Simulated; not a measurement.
# Ca16O16, r2SCAN +U: a self-consistent calculation at fixed positions

Program: an electronic-structure code (development build), plane waves with its own PAW datasets. The cell is a crystal's, with a point defect. It was generated, and needn't be a real material.

## Input

Lengths are in Å, energies in eV and positions fractional. Keys for the starting density, mixing and convergence are left out.

```yaml
crystal:
  lattice:
    - [-4.86451152, 4.86451152, 4.86451152]
    - [4.86451152, -4.86451152, 4.86451152]
    - [4.86451152, 4.86451152, -4.86451152]
  atoms:
    - { symbol: Ca, position: [0.993259113, 0.993259113, 0.0] }
    - { symbol: Ca, position: [0.993259113, 0.25, 0.743259113] }
    - { symbol: Ca, position: [0.0, 0.5, 0.5] }
    - { symbol: Ca, position: [0.0, 0.75, 0.25] }
    - { symbol: Ca, position: [0.25, 0.993259113, 0.743259113] }
    - { symbol: Ca, position: [0.25, 0.25, 0.5] }
    - { symbol: Ca, position: [0.25, 0.506740887, 0.256740887] }
    - { symbol: Ca, position: [0.25, 0.75, 0.0] }
    - { symbol: Ca, position: [0.5, 0.0, 0.5] }
    - { symbol: Ca, position: [0.506740887, 0.25, 0.256740887] }
    - { symbol: Ca, position: [0.506740887, 0.506740887, 0.0] }
    - { symbol: Ca, position: [0.5, 0.75, 0.75] }
    - { symbol: Ca, position: [0.75, 0.0, 0.25] }
    - { symbol: Ca, position: [0.75, 0.25, 0.0] }
    - { symbol: Ca, position: [0.75, 0.5, 0.75] }
    - { symbol: Ca, position: [0.75, 0.75, 0.5] }
    - { symbol: O, position: [0.5, 0.5, 0.5] }
    - { symbol: O, position: [0.5, 0.75, 0.25] }
    - { symbol: O, position: [0.5, 0.0, 0.0] }
    - { symbol: O, position: [0.5, 0.25, 0.75] }
    - { symbol: O, position: [0.75, 0.5, 0.25] }
    - { symbol: O, position: [0.75, 0.75, 0.0] }
    - { symbol: O, position: [0.75, 0.0, 0.75] }
    - { symbol: O, position: [0.75, 0.25, 0.5] }
    - { symbol: O, position: [0.0, 0.5, 0.0] }
    - { symbol: O, position: [0.0, 0.75, 0.75] }
    - { symbol: O, position: [0.0, 0.0, 0.5] }
    - { symbol: O, position: [0.0, 0.25, 0.25] }
    - { symbol: O, position: [0.25, 0.5, 0.75] }
    - { symbol: O, position: [0.25, 0.75, 0.5] }
    - { symbol: O, position: [0.25, 0.0, 0.25] }
    - { symbol: O, position: [0.25, 0.25, 0.0], spin: 1.0 }
kpoints:
  mp_grid: { grid: [3, 3, 3], shift: [0.5, 0.5, 0.5] }
magnetization:
  spin_polarized: true
scf:
  occupations: { method: fermi_dirac, width: 0.0422 }
hamiltonian:
  pseudopotentials: { kind: paw }
  xc: r2scan
  hubbard:
    projectors: all-electron-ortho-atomic
    sites: [{ species: O, l: p, u_eff: 5.99 }]
basis:
  ecutwfc: 500
total_charge: 1
```

## Result

- Free energy: -38290.8696 eV per cell, -1196.5897 eV per atom (its zero depends on the PAW datasets)
- Energy extrapolated to zero smearing: -38290.8696 eV per cell
- Valence electrons: 255
- k-points at the start of the run: 14 (the crystal's symmetry wasn't imposed)
- Spin: collinear

Electrons near each atom are the smooth valence density's integral over a sphere (radii in Å: Ca 1.40, O 0.95). The spheres may overlap, only waves up to 11 Å⁻¹ are summed, and the values aren't ionic charges. The spin moments are the program's own, from other spheres that don't overlap.

| Atom | Electrons | Spin moment, μB |
|---|---|---|
| Ca 1 | 8.51 | 0.01 |
| Ca 2 | 8.52 | 0.00 |
| Ca 3 | 8.51 | 0.00 |
| Ca 4 | 8.52 | 0.00 |
| Ca 5 | 8.52 | 0.00 |
| Ca 6 | 8.52 | 0.00 |
| Ca 7 | 8.52 | 0.00 |
| Ca 8 | 8.52 | 0.00 |
| Ca 9 | 8.51 | 0.00 |
| Ca 10 | 8.52 | 0.00 |
| Ca 11 | 8.51 | 0.01 |
| Ca 12 | 8.52 | 0.00 |
| Ca 13 | 8.52 | 0.00 |
| Ca 14 | 8.52 | 0.00 |
| Ca 15 | 8.52 | 0.00 |
| Ca 16 | 8.52 | 0.00 |
| O 17 | 5.75 | 0.00 |
| O 18 | 5.75 | 0.00 |
| O 19 | 5.75 | 0.00 |
| O 20 | 5.75 | 0.00 |
| O 21 | 5.75 | 0.00 |
| O 22 | 5.77 | 0.01 |
| O 23 | 5.75 | 0.00 |
| O 24 | 5.77 | 0.00 |
| O 25 | 5.75 | 0.00 |
| O 26 | 5.75 | 0.00 |
| O 27 | 5.75 | 0.00 |
| O 28 | 5.75 | 0.00 |
| O 29 | 5.75 | 0.00 |
| O 30 | 5.77 | 0.00 |
| O 31 | 5.75 | 0.00 |
| O 32 | 5.49 | 0.89 |

Long-wave Fourier components of the smooth valence density, as its integral over the cell times exp(-iG·r), in electrons:

| h k l | d, Å | Re | Im |
|---|---|---|---|
| 0 0 1 | 6.880 | -1.80 | 0.00 |
| 0 1 0 | 6.880 | 0.00 | 1.76 |
| 0 1 -1 | 6.880 | 0.00 | 1.76 |
| 1 0 0 | 6.880 | 0.00 | 1.76 |
| 1 0 -1 | 6.880 | 0.00 | 1.76 |
| 1 -1 0 | 6.880 | -1.80 | 0.00 |
| 1 1 -1 | 4.864 | 0.30 | 0.00 |
| 1 -1 1 | 4.864 | -0.47 | 0.00 |
| 1 -1 -1 | 4.864 | -0.47 | 0.00 |
| 0 2 -1 | 3.972 | 1.41 | 0.00 |
| 1 1 0 | 3.972 | 1.41 | 0.00 |
| 1 1 -2 | 3.972 | 1.41 | 0.00 |
| 2 0 -1 | 3.972 | 1.41 | 0.00 |
| 0 1 1 | 3.972 | 0.00 | 1.49 |

This state isn't known to be the ground state.
